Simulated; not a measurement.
# TlHo, a composed functional: a self-consistent calculation at fixed positions

Program: an electronic-structure code (development build), plane waves with its own PAW datasets. The cell is a known structure type with other elements put in, at an estimated volume. It was generated, and needn't be a real material.

## Input

Lengths are in Å, energies in eV and positions fractional. Keys for the starting density, mixing and convergence are left out.

```yaml
crystal:
  lattice:
    - [3.849416, 0.0, 0.0]
    - [0.0, 3.849416, 0.0]
    - [0.0, 0.0, 3.849416]
  atoms:
    - { symbol: Tl, position: [0.0, 0.0, 0.0] }
    - { symbol: Ho, position: [0.5, 0.5, 0.5], spin: 4.0 }
kpoints:
  mp_grid: { grid: [3, 3, 3], shift: [0, 0, 0] }
magnetization:
  spin_polarized: true
scf:
  occupations: { method: fermi_dirac }
hamiltonian:
  pseudopotentials: { kind: paw }
  xc:
    exchange: pbe
    correlation: pbe
    exx: { coeff: 0.418, omega: 0.176 }
basis:
  ecutwfc: 420
```

## Result

The hybrid ran on the mesh above. Its free energy and density were then corrected to a 5×5×5 mesh, by adding the change that a PBE run showed between the two meshes.

- Free energy: -22772.0455 eV per cell, -11386.0228 eV per atom (its zero depends on the PAW datasets)
- Valence electrons: 34
- Spin: collinear
- Total spin moment of the cell: about 4.0 μB

Electrons near each atom are the smooth valence density's integral over a sphere (radii in Å: Tl 1.40, Ho 1.40). The spheres may overlap, only waves up to 11 Å⁻¹ are summed, and the values aren't ionic charges. The spin moments are the program's own, from other spheres that don't overlap.

| Atom | Electrons | Spin moment, μB |
|---|---|---|
| Tl 1 | 11.43 | -0.02 |
| Ho 2 | 18.53 | 4.03 |

Long-wave Fourier components of the smooth valence density, as its integral over the cell times exp(-iG·r), in electrons:

| h k l | d, Å | Re | Im |
|---|---|---|---|
| 0 0 1 | 3.849 | -6.62 | 0.00 |
| 0 1 0 | 3.849 | -6.62 | 0.00 |
| 1 0 0 | 3.849 | -6.62 | 0.00 |
| 0 1 1 | 2.722 | 18.6 | 0.00 |
| 0 1 -1 | 2.722 | 18.6 | 0.00 |
| 1 0 1 | 2.722 | 18.6 | 0.00 |
| 1 0 -1 | 2.722 | 18.6 | 0.00 |
| 1 1 0 | 2.722 | 18.6 | 0.00 |
| 1 -1 0 | 2.722 | 18.6 | 0.00 |
| 1 1 1 | 2.223 | -5.99 | 0.00 |
| 1 1 -1 | 2.223 | -5.99 | 0.00 |
| 1 -1 1 | 2.223 | -5.99 | 0.00 |
| 1 -1 -1 | 2.223 | -5.99 | 0.00 |
| 0 0 2 | 1.925 | 12.4 | 0.00 |

This state isn't known to be the ground state. An open f shell has many self-consistent states, and a run often ends in a higher one.
